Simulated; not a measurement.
# Cl6Se2Pt, r2SCAN: a self-consistent calculation at fixed positions

Program: an electronic-structure code (development build), plane waves with its own PAW datasets. The cell is a known structure type with other elements put in, then strained and with its atoms displaced. It was generated, and needn't be a real material.

## Input

Lengths are in Å, energies in eV and positions fractional. Keys for the starting density, mixing and convergence are left out.

```yaml
crystal:
  lattice:
    - [4.246455, 0.126921, 0.099722]
    - [-0.315572, 6.996748, 0.014599]
    - [-1.015773, -2.163341, 7.842291]
  atoms:
    - { symbol: Cl, position: [0.401874, 0.020577, 0.282334] }
    - { symbol: Cl, position: [0.600617, 0.995938, 0.713145] }
    - { symbol: Cl, position: [0.262044, 0.305104, 0.058271] }
    - { symbol: Cl, position: [0.742454, 0.683912, 0.938265] }
    - { symbol: Se, position: [0.185472, 0.268062, 0.281953] }
    - { symbol: Se, position: [0.829918, 0.735302, 0.714872] }
    - { symbol: Pt, position: [0.515556, 0.497452, 0.505223] }
    - { symbol: Cl, position: [0.200683, 0.355524, 0.663845] }
    - { symbol: Cl, position: [0.820532, 0.65093, 0.353896] }
kpoints:
  mp_grid: { grid: [4, 3, 3], shift: [0.0, 0.5, 0.0] }
magnetization:
  spin_polarized: false
scf:
  occupations: { method: fermi_dirac }
  lower_state_search: "off"
hamiltonian:
  pseudopotentials: { kind: paw }
  xc: r2scan
basis:
  ecutwfc: 500
```

## Result

- Free energy: -29997.0864 eV per cell, -3333.0096 eV per atom (its zero depends on the PAW datasets)
- Energy extrapolated to zero smearing: -29997.0864 eV per cell
- Valence electrons: 92
- k-points at the start of the run: 19
- Spin: not polarised

Electrons near each atom are the smooth valence density's integral over a sphere (radii in Å: Cl 1.28, Se 1.40, Pt 1.40). The spheres may overlap, only waves up to 11 Å⁻¹ are summed, and the values aren't ionic charges.

| Atom | Electrons |
|---|---|
| Cl 1 | 6.42 |
| Cl 2 | 6.28 |
| Cl 3 | 6.41 |
| Cl 4 | 6.35 |
| Se 5 | 15.80 |
| Se 6 | 15.55 |
| Pt 7 | 17.21 |
| Cl 8 | 6.25 |
| Cl 9 | 6.26 |

Long-wave Fourier components of the smooth valence density, as its integral over the cell times exp(-iG·r), in electrons:

| h k l | d, Å | Re | Im |
|---|---|---|---|
| 0 0 1 | 7.871 | -21.0 | 0.99 |
| 0 1 0 | 6.764 | -18.9 | -0.86 |
| 0 1 -1 | 5.948 | 38.1 | 0.16 |
| 0 1 1 | 4.577 | -10.3 | -1.20 |
| 1 0 0 | 4.220 | -7.37 | 0.63 |
| 0 0 2 | 3.935 | -14.3 | -1.03 |
| 1 0 -1 | 3.915 | 33.0 | -2.08 |
| 0 1 -2 | 3.865 | -17.0 | 0.75 |
| 1 -1 0 | 3.655 | 38.8 | -3.07 |
| 1 0 1 | 3.550 | -12.7 | -1.33 |
| 1 1 -1 | 3.524 | 3.92 | -0.95 |
| 1 1 0 | 3.510 | -32.1 | 1.24 |
| 0 2 -1 | 3.448 | -12.2 | -1.09 |
| 0 2 0 | 3.382 | -10.6 | -0.28 |

This state isn't known to be the ground state.
